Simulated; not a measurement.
# Se3PRh2Ni, PBEsol: a self-consistent calculation at fixed positions

Program: an electronic-structure code (development build), plane waves with its own PAW datasets. The cell is a crystal's, with a point defect. It was generated, and needn't be a real material.

## Input

Lengths are in Å, energies in eV and positions fractional. Keys for the starting density, mixing and convergence are left out.

```yaml
crystal:
  lattice:
    - [0.0243, 3.704508, -0.038504]
    - [6.08332, -1.81124, -0.039676]
    - [3.006171, 0.078202, -5.439866]
  atoms:
    - { symbol: Se, position: [0.125538, 0.227631, 0.553385] }
    - { symbol: Se, position: [0.809477, 0.720035, 0.458784] }
    - { symbol: P, position: [0.632681, 0.242152, 0.032805] }
    - { symbol: Se, position: [0.387994, 0.777561, 0.960965] }
    - { symbol: Rh, position: [0.746014, 0.469175, 0.280835] }
    - { symbol: Rh, position: [0.254393, 0.545692, 0.687995] }
    - { symbol: Ni, position: [0.953125, 0.972152, 0.991401] }
kpoints:
  mp_grid: { grid: [5, 4, 4], shift: [0.5, 0.0, 0.0] }
magnetization:
  spin_polarized: false
scf:
  occupations: { method: fermi_dirac }
  lower_state_search: "off"
hamiltonian:
  pseudopotentials: { kind: paw }
  xc: pbesol
total_charge: 1
basis:
  ecutwfc: 420
```

## Result

- Free energy: -35508.9530 eV per cell, -5072.7076 eV per atom (its zero depends on the PAW datasets)
- Energy extrapolated to zero smearing: -35508.8843 eV per cell
- Valence electrons: 104
- k-points at the start of the run: 42
- Spin: not polarised

Electrons near each atom are the smooth valence density's integral over a sphere (radii in Å: Se 1.40, P 1.39, Rh 1.40, Ni 1.38). The spheres may overlap, only waves up to 11 Å⁻¹ are summed, and the values aren't ionic charges.

| Atom | Electrons |
|---|---|
| Se 1 | 15.06 |
| Se 2 | 15.49 |
| P 3 | 4.12 |
| Se 4 | 15.09 |
| Rh 5 | 16.39 |
| Rh 6 | 16.49 |
| Ni 7 | 17.96 |

Long-wave Fourier components of the smooth valence density, as its integral over the cell times exp(-iG·r), in electrons:

| h k l | d, Å | Re | Im |
|---|---|---|---|
| 0 0 1 | 5.410 | -1.64 | 3.71 |
| 0 1 1 | 5.315 | 24.4 | 15.2 |
| 0 1 0 | 5.306 | -10.1 | 14.1 |
| 1 0 0 | 3.498 | 15.3 | 0.85 |
| 1 -1 0 | 3.495 | 17.9 | 8.40 |
| 1 0 1 | 3.217 | 21.1 | -1.62 |
| 1 -1 -1 | 3.147 | 14.4 | 6.21 |
| 0 1 2 | 3.106 | 16.8 | 14.6 |
| 0 1 -1 | 3.101 | 23.8 | 7.16 |
| 0 2 1 | 3.048 | 23.6 | 12.6 |
| 1 -1 1 | 2.762 | -34.2 | 3.59 |
| 1 1 1 | 2.739 | 18.4 | 5.38 |
| 1 0 -1 | 2.720 | -31.0 | -2.49 |
| 0 0 2 | 2.705 | 23.6 | 1.21 |

This state isn't known to be the ground state.
